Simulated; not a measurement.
# Bi, PBE: a self-consistent calculation at fixed positions

Program: an electronic-structure code (development build), plane waves with its own PAW datasets. The cell is a known structure type with other elements put in, at an estimated volume. It was generated, and needn't be a real material.

## Input

Lengths are in Å, energies in eV and positions fractional. Keys for the starting density, mixing and convergence are left out.

```yaml
crystal:
  lattice:
    - [0.0, 2.508351, 2.508351]
    - [2.508351, 0.0, 2.508351]
    - [2.508351, 2.508351, 0.0]
  atoms:
    - { symbol: Bi, position: [0.0, 0.0, 0.0] }
kpoints:
  mp_grid: { grid: [6, 6, 6], shift: [0.0, 0.0, 0.0] }
magnetization:
  spin_polarized: false
scf:
  occupations: { method: gaussian, width: 0.1378 }
  lower_state_search: "off"
hamiltonian:
  pseudopotentials: { kind: paw }
  xc: pbe
basis:
  ecutwfc: 420
```

## Result

- Free energy: -12396.4175 eV per cell, -12396.4175 eV per atom (its zero depends on the PAW datasets)
- Energy extrapolated to zero smearing: -12396.4119 eV per cell
- Valence electrons: 15
- k-points at the start of the run: 16
- Spin: not polarised

Electrons near each atom are the smooth valence density's integral over a sphere (radii in Å: Bi 1.40). The spheres may overlap, only waves up to 11 Å⁻¹ are summed, and the values aren't ionic charges.

| Atom | Electrons |
|---|---|
| Bi 1 | 12.72 |

Long-wave Fourier components of the smooth valence density, as its integral over the cell times exp(-iG·r), in electrons:

| h k l | d, Å | Re | Im |
|---|---|---|---|
| 0 0 1 | 2.896 | 7.54 | 0.00 |
| 0 1 0 | 2.896 | 7.54 | 0.00 |
| 1 0 0 | 2.896 | 7.54 | 0.00 |
| 1 1 1 | 2.896 | 7.54 | 0.00 |
| 0 1 1 | 2.508 | 6.30 | 0.00 |
| 1 0 1 | 2.508 | 6.30 | 0.00 |
| 1 1 0 | 2.508 | 6.30 | 0.00 |
| 1 2 1 | 1.774 | 3.44 | 0.00 |
| 2 1 1 | 1.774 | 3.44 | 0.00 |
| 0 1 -1 | 1.774 | 3.44 | 0.00 |
| 1 0 -1 | 1.774 | 3.44 | 0.00 |
| 1 1 2 | 1.774 | 3.44 | 0.00 |
| 1 -1 0 | 1.774 | 3.44 | 0.00 |
| 0 1 2 | 1.513 | 2.26 | 0.00 |

This state isn't known to be the ground state.
